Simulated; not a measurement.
# O, PBE: a self-consistent calculation at fixed positions

Program: an electronic-structure code (development build), plane waves with its own PAW datasets. The system is an isolated atom, molecule or cluster in a periodic box.

## Input

Lengths are in Å, energies in eV and positions fractional. Keys for the starting density, mixing and convergence are left out.

```yaml
crystal:
  lattice:
    - [9.707311, 0.0, 0.0]
    - [0.0, 7.326509, 0.0]
    - [0.0, 0.0, 8.461063]
  atoms:
    - { symbol: O, position: [0.165475, 0.346118, 0.420985] }
kpoints:
  mp_grid: { grid: [1, 1, 1], shift: [0.0, 0.0, 0.0] }
magnetization:
  spin_polarized: false
scf:
  occupations: { method: fermi_dirac }
  lower_state_search: "off"
hamiltonian:
  pseudopotentials: { kind: paw }
  xc: pbe
basis:
  ecutwfc: 420
```

## Result

- Free energy: -560.3390 eV per cell, -560.3390 eV per atom (its zero depends on the PAW datasets)
- Energy extrapolated to zero smearing: -560.1480 eV per cell
- Valence electrons: 6
- k-points at the start of the run: 1
- Spin: not polarised

Electrons near each atom are the smooth valence density's integral over a sphere (radii in Å: O 0.95). The spheres may overlap, only waves up to 11 Å⁻¹ are summed, and the values aren't ionic charges.

| Atom | Electrons |
|---|---|
| O 1 | 5.00 |

Long-wave Fourier components of the smooth valence density, as its integral over the cell times exp(-iG·r), in electrons:

| h k l | d, Å | Re | Im |
|---|---|---|---|
| 1 0 0 | 9.707 | 2.93 | -4.98 |
| 0 0 1 | 8.461 | -5.02 | -2.72 |
| 0 1 0 | 7.327 | -3.19 | -4.62 |
| 1 0 1 | 6.378 | -4.71 | 2.84 |
| 1 0 -1 | 6.378 | -0.19 | 5.50 |
| 1 1 0 | 5.848 | -5.40 | 0.39 |
| 1 -1 0 | 5.848 | 2.29 | 4.91 |
| 0 1 1 | 5.539 | 0.57 | 5.32 |
| 0 1 -1 | 5.539 | 4.77 | 2.43 |
| 2 0 0 | 4.854 | -2.52 | -4.52 |
| 1 1 1 | 4.811 | 4.71 | 2.12 |
| 1 1 -1 | 4.811 | 4.35 | -2.79 |
| 1 -1 1 | 4.811 | 0.31 | -5.16 |
| 1 -1 -1 | 4.811 | -4.15 | -3.08 |

This state isn't known to be the ground state.
